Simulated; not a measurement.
# Te6Rb2Hf2Au2, PBE: a self-consistent calculation at fixed positions

Program: an electronic-structure code (development build), plane waves with its own PAW datasets. The cell is a known structure type with other elements put in, then strained and with its atoms displaced. It was generated, and needn't be a real material.

## Input

Lengths are in Å, energies in eV and positions fractional. Keys for the starting density, mixing and convergence are left out.

```yaml
crystal:
  lattice:
    - [8.802178, -0.043906, 0.035815]
    - [-0.020577, 4.075205, 0.017972]
    - [-3.853938, 0.062538, 9.916358]
  atoms:
    - { symbol: Te, position: [0.090926, 0.762767, 0.84731] }
    - { symbol: Te, position: [0.933751, 0.245903, 0.157577] }
    - { symbol: Rb, position: [0.75757, 0.24021, 0.70433] }
    - { symbol: Rb, position: [0.274385, 0.757275, 0.292768] }
    - { symbol: Te, position: [0.44562, 0.277956, 0.146084] }
    - { symbol: Te, position: [0.562371, 0.741918, 0.890741] }
    - { symbol: Hf, position: [0.698278, 0.786599, 0.164779] }
    - { symbol: Hf, position: [0.32316, 0.326494, 0.846624] }
    - { symbol: Te, position: [0.735921, 0.749797, 0.422593] }
    - { symbol: Te, position: [0.242234, 0.249335, 0.561481] }
    - { symbol: Au, position: [0.062757, 0.779983, 0.586553] }
    - { symbol: Au, position: [0.913398, 0.324836, 0.404908] }
kpoints:
  mp_grid: { grid: [3, 5, 2], shift: [0.5, 0.5, 0.5] }
magnetization:
  spin_polarized: false
scf:
  occupations: { method: fermi_dirac }
  lower_state_search: "off"
hamiltonian:
  pseudopotentials: { kind: paw }
  xc: pbe
basis:
  ecutwfc: 420
```

## Result

- Free energy: -106162.2867 eV per cell, -8846.8572 eV per atom (its zero depends on the PAW datasets)
- Energy extrapolated to zero smearing: -106162.2717 eV per cell
- Valence electrons: 204
- k-points at the start of the run: 15
- Spin: not polarised

Electrons near each atom are the smooth valence density's integral over a sphere (radii in Å: Te 1.40, Rb 1.40, Hf 1.40, Au 1.40). The spheres may overlap, only waves up to 11 Å⁻¹ are summed, and the values aren't ionic charges.

| Atom | Electrons |
|---|---|
| Te 1 | 14.26 |
| Te 2 | 14.22 |
| Rb 3 | 7.48 |
| Rb 4 | 7.51 |
| Te 5 | 14.25 |
| Te 6 | 14.37 |
| Hf 7 | 23.97 |
| Hf 8 | 23.93 |
| Te 9 | 14.45 |
| Te 10 | 14.30 |
| Au 11 | 18.07 |
| Au 12 | 18.14 |

Long-wave Fourier components of the smooth valence density, as its integral over the cell times exp(-iG·r), in electrons:

| h k l | d, Å | Re | Im |
|---|---|---|---|
| 0 0 1 | 9.932 | 2.41 | -5.91 |
| 1 0 0 | 8.217 | 9.93 | 2.28 |
| 1 0 -1 | 7.865 | -87.7 | -3.30 |
| 1 0 1 | 5.445 | 7.65 | -0.47 |
| 1 0 -2 | 5.144 | -1.87 | 3.55 |
| 0 0 2 | 4.966 | -9.94 | 3.91 |
| 2 0 -1 | 4.393 | -2.72 | -1.45 |
| 2 0 0 | 4.109 | -15.8 | 2.64 |
| 0 1 0 | 4.075 | -9.42 | 3.28 |
| 2 0 -2 | 3.933 | 21.1 | -2.47 |
| 0 1 1 | 3.782 | 1.02 | -3.55 |
| 0 1 -1 | 3.758 | -3.23 | 5.87 |
| 1 0 2 | 3.703 | 22.1 | -7.37 |
| 1 -1 0 | 3.660 | 34.0 | 7.95 |

This state isn't known to be the ground state.
